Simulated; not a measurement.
# B4Zr2, r2SCAN: a self-consistent calculation at fixed positions

Program: an electronic-structure code (development build), plane waves with its own PAW datasets. The cell is a known structure type with other elements put in, at an estimated volume. It was generated, and needn't be a real material.

## Input

Lengths are in Å, energies in eV and positions fractional. Keys for the starting density, mixing and convergence are left out.

```yaml
crystal:
  lattice:
    - [3.191782, 0.0, 0.0]
    - [1.595891, -6.332083, 0.0]
    - [0.0, 0.0, -3.148881]
  atoms:
    - { symbol: B, position: [0.75, 0.5, 0.75] }
    - { symbol: B, position: [0.25, 0.5, 0.25] }
    - { symbol: Zr, position: [0.104, 0.792, 0.75] }
    - { symbol: Zr, position: [0.896, 0.208, 0.25] }
    - { symbol: B, position: [0.439, 0.122, 0.75] }
    - { symbol: B, position: [0.561, 0.878, 0.25] }
kpoints:
  mp_grid: { grid: [6, 3, 6], shift: [0.5, 0.5, 0.5] }
magnetization:
  spin_polarized: false
scf:
  occupations: { method: fermi_dirac, width: 0.0759 }
  lower_state_search: "off"
hamiltonian:
  pseudopotentials: { kind: paw }
  xc: r2scan
basis:
  ecutwfc: 500
```

## Result

- Free energy: -9013.1328 eV per cell, -1502.1888 eV per atom (its zero depends on the PAW datasets)
- Energy extrapolated to zero smearing: -9013.0947 eV per cell
- Valence electrons: 36
- k-points at the start of the run: 27
- Spin: not polarised

Electrons near each atom are the smooth valence density's integral over a sphere (radii in Å: B 1.15, Zr 1.40). The spheres may overlap, only waves up to 11 Å⁻¹ are summed, and the values aren't ionic charges.

| Atom | Electrons |
|---|---|
| B 1 | 2.67 |
| B 2 | 2.67 |
| Zr 3 | 10.66 |
| Zr 4 | 10.66 |
| B 5 | 2.97 |
| B 6 | 2.97 |

Long-wave Fourier components of the smooth valence density, as its integral over the cell times exp(-iG·r), in electrons:

| h k l | d, Å | Re | Im |
|---|---|---|---|
| 0 1 0 | 6.332 | 3.88 | 0.00 |
| 0 2 0 | 3.166 | -8.12 | 0.00 |
| 1 0 0 | 3.095 | 7.13 | 0.00 |
| 1 1 0 | 3.095 | 7.14 | 0.00 |
| 0 1 1 | 2.820 | -8.87 | 0.00 |
| 0 1 -1 | 2.820 | 8.87 | 0.00 |
| 1 2 0 | 2.546 | -4.40 | 0.00 |
| 1 -1 0 | 2.546 | -4.41 | 0.00 |
| 0 2 1 | 2.233 | -2.44 | 0.00 |
| 0 2 -1 | 2.233 | 2.44 | 0.00 |
| 1 0 1 | 2.207 | 3.83 | 0.00 |
| 1 0 -1 | 2.207 | -3.83 | 0.00 |
| 1 1 1 | 2.207 | -3.84 | 0.00 |
| 1 1 -1 | 2.207 | 3.84 | 0.00 |

This state isn't known to be the ground state.
